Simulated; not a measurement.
# Ge2Ag2BaNb2P2Se2, r2SCAN: a self-consistent calculation at fixed positions

Program: an electronic-structure code (development build), plane waves with its own PAW datasets. The cell is a stack of two films. It was generated, and needn't be a real material.

## Input

Lengths are in Å, energies in eV and positions fractional. Keys for the starting density, mixing and convergence are left out.

```yaml
crystal:
  lattice:
    - [6.863314, -0.069994, -0.20249]
    - [1.379673, -3.692445, -0.084562]
    - [-0.291647, 0.111631, 9.48395]
  atoms:
    - { symbol: Ge, position: [0.986797, 0.070484, 0.428176], spin: 0.0 }
    - { symbol: Ge, position: [0.279907, 0.512622, 0.038826], spin: 0.0 }
    - { symbol: Ag, position: [0.016958, 0.065638, 0.121276], spin: 0.0 }
    - { symbol: Ag, position: [0.180333, 0.50329, 0.354657], spin: 0.0 }
    - { symbol: Ba, position: [0.625409, 0.80519, 0.250211], spin: 0.0 }
    - { symbol: Nb, position: [0.126426, 0.018762, 0.760998], spin: 1.0 }
    - { symbol: Nb, position: [0.728279, 0.230817, 0.642291], spin: 1.0 }
    - { symbol: P, position: [0.998359, 0.573812, 0.613782], spin: 0.0 }
    - { symbol: P, position: [0.811625, 0.675579, 0.829681], spin: 0.0 }
    - { symbol: Se, position: [0.441759, 0.799708, 0.600474], spin: 0.0 }
    - { symbol: Se, position: [0.430394, 0.364895, 0.852993], spin: 0.0 }
kpoints:
  mp_grid: { grid: [3, 5, 2], shift: [0.5, 0.0, 0.0] }
magnetization:
  spin_polarized: true
scf:
  occupations: { method: fermi_dirac }
hamiltonian:
  pseudopotentials: { kind: paw }
  xc: r2scan
basis:
  ecutwfc: 500
```

## Result

- Free energy: -51379.7885 eV per cell, -4670.8899 eV per atom (its zero depends on the PAW datasets)
- Energy extrapolated to zero smearing: -51379.6986 eV per cell
- Valence electrons: 144
- k-points at the start of the run: 16
- Spin: collinear, with every site's spin moment under 0.01 μB

Electrons near each atom are the smooth valence density's integral over a sphere (radii in Å: Ge 1.40, Ag 1.40, Ba 1.40, Nb 1.40, P 1.39, Se 1.40). The spheres may overlap, only waves up to 11 Å⁻¹ are summed, and the values aren't ionic charges.

| Atom | Electrons |
|---|---|
| Ge 1 | 13.18 |
| Ge 2 | 13.30 |
| Ag 3 | 18.07 |
| Ag 4 | 18.22 |
| Ba 5 | 7.35 |
| Nb 6 | 11.36 |
| Nb 7 | 11.48 |
| P 8 | 4.89 |
| P 9 | 4.44 |
| Se 10 | 15.24 |
| Se 11 | 15.42 |

Long-wave Fourier components of the smooth valence density, as its integral over the cell times exp(-iG·r), in electrons:

| h k l | d, Å | Re | Im |
|---|---|---|---|
| 0 0 1 | 9.469 | -8.12 | 4.90 |
| 1 0 0 | 6.399 | 14.5 | -28.0 |
| 1 0 -1 | 5.424 | 3.42 | 15.5 |
| 1 0 1 | 5.188 | -9.96 | -34.3 |
| 0 0 2 | 4.735 | -4.28 | -5.39 |
| 1 0 -2 | 3.897 | -12.2 | -7.59 |
| 1 1 0 | 3.837 | 28.1 | 6.58 |
| 1 0 2 | 3.722 | 14.0 | -4.70 |
| 0 1 0 | 3.678 | 0.80 | -8.10 |
| 1 1 -1 | 3.624 | -2.92 | 8.93 |
| 1 1 1 | 3.493 | 9.99 | 19.7 |
| 0 1 -1 | 3.455 | -11.1 | -10.0 |
| 0 1 1 | 3.402 | -4.14 | -7.62 |
| 2 0 0 | 3.200 | 14.2 | -2.55 |

This state isn't known to be the ground state.
